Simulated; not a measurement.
# AuYb, a composed functional: a self-consistent calculation at fixed positions

Program: an electronic-structure code (development build), plane waves with its own PAW datasets. The cell matches entry 2310080 of the Crystallography Open Database, at 1.020 times its volume per atom.

## Input

Lengths are in Å, energies in eV and positions fractional. Keys for the starting density, mixing and convergence are left out.

```yaml
crystal:
  lattice:
    - [3.58738818, 0.0, 0.0]
    - [0.0, 3.58738818, 0.0]
    - [0.0, 0.0, 3.58738818]
  atoms:
    - { symbol: Au, position: [0.0, 0.0, 0.0] }
    - { symbol: Yb, position: [0.5, 0.5, 0.5] }
kpoints:
  mp_grid: { grid: [3, 3, 3], shift: [0, 0, 0] }
magnetization:
  spin_polarized: false
scf:
  occupations: { method: methfessel_paxton, width: 0.0165 }
hamiltonian:
  pseudopotentials: { kind: paw }
  xc:
    exchange: pbe
    correlation: pbe
    exx: { coeff: 0.276, omega: 0.199 }
basis:
  ecutwfc: 420
```

## Result

The hybrid ran on the mesh above. Its free energy and density were then corrected to a 5×5×5 mesh, by adding the change that a PBE run showed between the two meshes.

- Free energy: -26947.6911 eV per cell, -13473.8456 eV per atom (its zero depends on the PAW datasets)
- Valence electrons: 43
- Spin: not polarised

Electrons near each atom are the smooth valence density's integral over a sphere (radii in Å: Au 1.40, Yb 1.40). The spheres may overlap, only waves up to 11 Å⁻¹ are summed, and the values aren't ionic charges.

| Atom | Electrons |
|---|---|
| Au 1 | 17.92 |
| Yb 2 | 22.15 |

Long-wave Fourier components of the smooth valence density, as its integral over the cell times exp(-iG·r), in electrons:

| h k l | d, Å | Re | Im |
|---|---|---|---|
| 0 0 1 | 3.587 | -4.63 | 0.00 |
| 0 1 0 | 3.587 | -4.64 | 0.00 |
| 1 0 0 | 3.587 | -4.64 | 0.00 |
| 0 1 1 | 2.537 | 24.7 | 0.00 |
| 0 1 -1 | 2.537 | 24.7 | 0.00 |
| 1 0 1 | 2.537 | 24.7 | 0.00 |
| 1 0 -1 | 2.537 | 24.7 | 0.00 |
| 1 1 0 | 2.537 | 24.7 | 0.00 |
| 1 -1 0 | 2.537 | 24.7 | 0.00 |
| 1 1 1 | 2.071 | -5.09 | 0.00 |
| 1 1 -1 | 2.071 | -5.10 | 0.00 |
| 1 -1 1 | 2.071 | -5.09 | 0.00 |
| 1 -1 -1 | 2.071 | -5.09 | 0.00 |
| 0 0 2 | 1.794 | 16.3 | 0.00 |

This state isn't known to be the ground state.
